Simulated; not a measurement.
# Pb4As2O6Cl4, a composed functional: a self-consistent calculation at fixed positions

Program: an electronic-structure code (development build), plane waves with its own PAW datasets. The cell is strained, with displaced atoms. It was generated, and needn't be a real material.

## Input

Lengths are in Å, energies in eV and positions fractional. Keys for the starting density, mixing and convergence are left out.

```yaml
crystal:
  lattice:
    - [6.369014, 0.081468, 0.025484]
    - [0.07022, 5.517678, 0.031871]
    - [-0.074251, 0.052181, 9.382033]
  atoms:
    - { symbol: Pb, position: [0.277615, 0.259639, 0.443196] }
    - { symbol: Pb, position: [0.720836, 0.724077, 0.557331] }
    - { symbol: Pb, position: [0.534532, 0.239325, 0.837114] }
    - { symbol: Pb, position: [0.46237, 0.757002, 0.17137] }
    - { symbol: As, position: [0.778931, 0.244078, 0.315982] }
    - { symbol: As, position: [0.2124, 0.735262, 0.684861] }
    - { symbol: O, position: [0.73428, 0.247922, 0.126612] }
    - { symbol: O, position: [0.25834, 0.74941, 0.876927] }
    - { symbol: O, position: [0.599238, 0.005259, 0.352452] }
    - { symbol: O, position: [0.396481, 0.519174, 0.647549] }
    - { symbol: O, position: [0.388993, 0.99929, 0.644433] }
    - { symbol: O, position: [0.592867, 0.487902, 0.356151] }
    - { symbol: Cl, position: [0.242395, 0.236273, 0.090267] }
    - { symbol: Cl, position: [0.779733, 0.751114, 0.902482] }
    - { symbol: Cl, position: [0.886735, 0.23926, 0.667319] }
    - { symbol: Cl, position: [0.118077, 0.749218, 0.332707] }
kpoints:
  mp_grid: { grid: [3, 3, 2], shift: [0.5, 0.5, 0.0] }
magnetization:
  spin_polarized: false
scf:
  occupations: { method: fermi_dirac }
  lower_state_search: "off"
hamiltonian:
  pseudopotentials: { kind: paw }
  xc: { exchange: { rpbe: 0.86, slater: 0.14 }, correlation: pbe }
basis:
  ecutwfc: 420
```

## Result

- Free energy: -64840.6186 eV per cell, -4052.5387 eV per atom (its zero depends on the PAW datasets)
- Energy extrapolated to zero smearing: -64840.4536 eV per cell
- Valence electrons: 150
- k-points at the start of the run: 10
- Spin: not polarised

Electrons near each atom are the smooth valence density's integral over a sphere (radii in Å: Pb 1.40, As 1.40, O 0.95, Cl 1.28). The spheres may overlap, only waves up to 11 Å⁻¹ are summed, and the values aren't ionic charges.

| Atom | Electrons |
|---|---|
| Pb 1 | 11.80 |
| Pb 2 | 11.79 |
| Pb 3 | 11.75 |
| Pb 4 | 11.80 |
| As 5 | 15.07 |
| As 6 | 15.15 |
| O 7 | 5.53 |
| O 8 | 5.49 |
| O 9 | 5.69 |
| O 10 | 5.78 |
| O 11 | 5.62 |
| O 12 | 5.69 |
| Cl 13 | 6.11 |
| Cl 14 | 6.09 |
| Cl 15 | 6.20 |
| Cl 16 | 6.22 |

Long-wave Fourier components of the smooth valence density, as its integral over the cell times exp(-iG·r), in electrons:

| h k l | d, Å | Re | Im |
|---|---|---|---|
| 0 0 1 | 9.382 | -24.0 | -0.09 |
| 1 0 0 | 6.367 | -29.9 | -0.98 |
| 0 1 0 | 5.516 | -0.91 | -0.04 |
| 1 0 -1 | 5.279 | -18.3 | -1.89 |
| 1 0 1 | 5.258 | 14.4 | 1.99 |
| 0 1 1 | 4.779 | -13.9 | -2.04 |
| 0 1 -1 | 4.732 | 20.3 | 1.34 |
| 0 0 2 | 4.691 | -18.2 | 0.73 |
| 1 1 0 | 4.223 | 15.7 | 1.77 |
| 1 -1 0 | 4.117 | -16.4 | -0.89 |
| 1 1 1 | 3.860 | -7.01 | 0.42 |
| 1 1 -1 | 3.842 | 17.1 | 1.70 |
| 1 -1 -1 | 3.786 | -18.7 | -1.42 |
| 1 0 -2 | 3.784 | 17.0 | 0.31 |

This state isn't known to be the ground state.
